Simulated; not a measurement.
# BaMg2Li2Bi2, a composed functional: a self-consistent calculation at fixed positions

Program: an electronic-structure code (development build), plane waves with its own PAW datasets. The cell is a known structure type with other elements put in, at an estimated volume. It was generated, and needn't be a real material.

## Input

Lengths are in Å, energies in eV and positions fractional. Keys for the starting density, mixing and convergence are left out.

```yaml
crystal:
  lattice:
    - [4.963374, 0.0, 0.0]
    - [-2.481687, 4.298409, 0.0]
    - [0.0, -2.865603, 9.387349]
  atoms:
    - { symbol: Ba, position: [0.0, 0.0, 0.0] }
    - { symbol: Mg, position: [0.86435, 0.7287, 0.59305] }
    - { symbol: Mg, position: [0.13565, 0.2713, 0.40695] }
    - { symbol: Li, position: [0.4296, 0.8592, 0.2888] }
    - { symbol: Li, position: [0.5704, 0.1408, 0.7112] }
    - { symbol: Bi, position: [0.75706, 0.51412, 0.27118] }
    - { symbol: Bi, position: [0.24294, 0.48588, 0.72882] }
kpoints:
  mp_grid: { grid: [4, 5, 2], shift: [0.5, 0.0, 0.0] }
magnetization:
  spin_polarized: false
scf:
  occupations: { method: fermi_dirac, width: 0.0627 }
  lower_state_search: "off"
hamiltonian:
  pseudopotentials: { kind: paw }
  xc: { exchange: r2scan, correlation: pbe }
basis:
  ecutwfc: 500
```

## Result

- Free energy: -35048.8455 eV per cell, -5006.9779 eV per atom (its zero depends on the PAW datasets)
- Energy extrapolated to zero smearing: -35048.8215 eV per cell
- Valence electrons: 66
- k-points at the start of the run: 20
- Spin: not polarised

Electrons near each atom are the smooth valence density's integral over a sphere (radii in Å: Ba 1.40, Mg 1.40, Li 1.40, Bi 1.40). The spheres may overlap, only waves up to 11 Å⁻¹ are summed, and the values aren't ionic charges.

| Atom | Electrons |
|---|---|
| Ba 1 | 7.34 |
| Mg 2 | 8.76 |
| Mg 3 | 8.76 |
| Li 4 | 2.62 |
| Li 5 | 2.62 |
| Bi 6 | 12.96 |
| Bi 7 | 12.96 |

Long-wave Fourier components of the smooth valence density, as its integral over the cell times exp(-iG·r), in electrons:

| h k l | d, Å | Re | Im |
|---|---|---|---|
| 0 0 1 | 9.387 | -12.1 | 0.00 |
| 0 0 2 | 4.694 | -13.4 | 0.00 |
| 0 1 -1 | 4.249 | 13.0 | 0.00 |
| 1 0 0 | 4.249 | 13.0 | 0.00 |
| 1 -1 0 | 4.249 | 13.0 | 0.00 |
| 0 1 0 | 4.111 | -14.9 | 0.00 |
| 1 0 -1 | 4.111 | -15.0 | 0.00 |
| 1 -1 1 | 4.111 | -15.0 | 0.00 |
| 0 1 -2 | 3.669 | 8.04 | 0.00 |
| 1 0 1 | 3.669 | 8.07 | 0.00 |
| 1 -1 -1 | 3.669 | 8.07 | 0.00 |
| 1 0 -2 | 3.417 | 3.99 | 0.00 |
| 1 -1 2 | 3.417 | 3.99 | 0.00 |
| 0 1 1 | 3.417 | 3.98 | 0.00 |

This state isn't known to be the ground state.
